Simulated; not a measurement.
# AuF3, a composed functional: a self-consistent calculation at fixed positions

Program: an electronic-structure code (development build), plane waves with its own PAW datasets. The system is an isolated atom, molecule or cluster in a periodic box.

## Input

Lengths are in Å, energies in eV and positions fractional. Keys for the starting density, mixing and convergence are left out.

```yaml
crystal:
  lattice:
    - [14.64499, 0.0, 0.0]
    - [0.0, 13.716404, 0.0]
    - [0.0, 0.0, 14.257532]
  atoms:
    - { symbol: Au, position: [0.507189352, 0.50977371, 0.490350543] }
    - { symbol: F, position: [0.528423866, 0.422542778, 0.593494357] }
    - { symbol: F, position: [0.395750855, 0.577457222, 0.482348783] }
    - { symbol: F, position: [0.604249145, 0.539496641, 0.406505643] }
kpoints:
  mp_grid: { grid: [1, 1, 1], shift: [0.0, 0.0, 0.0] }
magnetization:
  spin_polarized: false
scf:
  occupations: { method: fermi_dirac }
  lower_state_search: "off"
hamiltonian:
  pseudopotentials: { kind: paw }
  xc: { exchange: r2scan, correlation: pbe }
basis:
  ecutwfc: 500
```

## Result

- Free energy: -15583.5335 eV per cell, -3895.8834 eV per atom (its zero depends on the PAW datasets)
- Energy extrapolated to zero smearing: -15583.3957 eV per cell
- Valence electrons: 40
- k-points at the start of the run: 1
- Spin: not polarised

Electrons near each atom are the smooth valence density's integral over a sphere (radii in Å: Au 1.40, F 0.96). The spheres may overlap, only waves up to 11 Å⁻¹ are summed, and the values aren't ionic charges.

| Atom | Electrons |
|---|---|
| Au 1 | 18.07 |
| F 2 | 6.66 |
| F 3 | 6.68 |
| F 4 | 6.67 |

Long-wave Fourier components of the smooth valence density, as its integral over the cell times exp(-iG·r), in electrons:

| h k l | d, Å | Re | Im |
|---|---|---|---|
| 1 0 0 | 14.645 | -36.2 | 2.08 |
| 0 0 1 | 14.258 | -36.8 | -1.87 |
| 0 1 0 | 13.716 | -37.3 | 2.84 |
| 1 0 1 | 10.216 | 34.7 | -0.21 |
| 1 0 -1 | 10.216 | 32.2 | -2.07 |
| 1 1 0 | 10.011 | 35.4 | -4.07 |
| 1 -1 0 | 10.011 | 32.4 | -0.46 |
| 0 1 1 | 9.885 | 37.6 | -0.96 |
| 0 1 -1 | 9.885 | 31.2 | -5.11 |
| 1 1 1 | 8.193 | -37.0 | 2.94 |
| 1 1 -1 | 8.193 | -28.7 | 3.94 |
| 1 -1 1 | 8.193 | -28.2 | -2.55 |
| 1 -1 -1 | 8.193 | -31.4 | 1.17 |
| 2 0 0 | 7.322 | 26.7 | -3.93 |

This state isn't known to be the ground state.
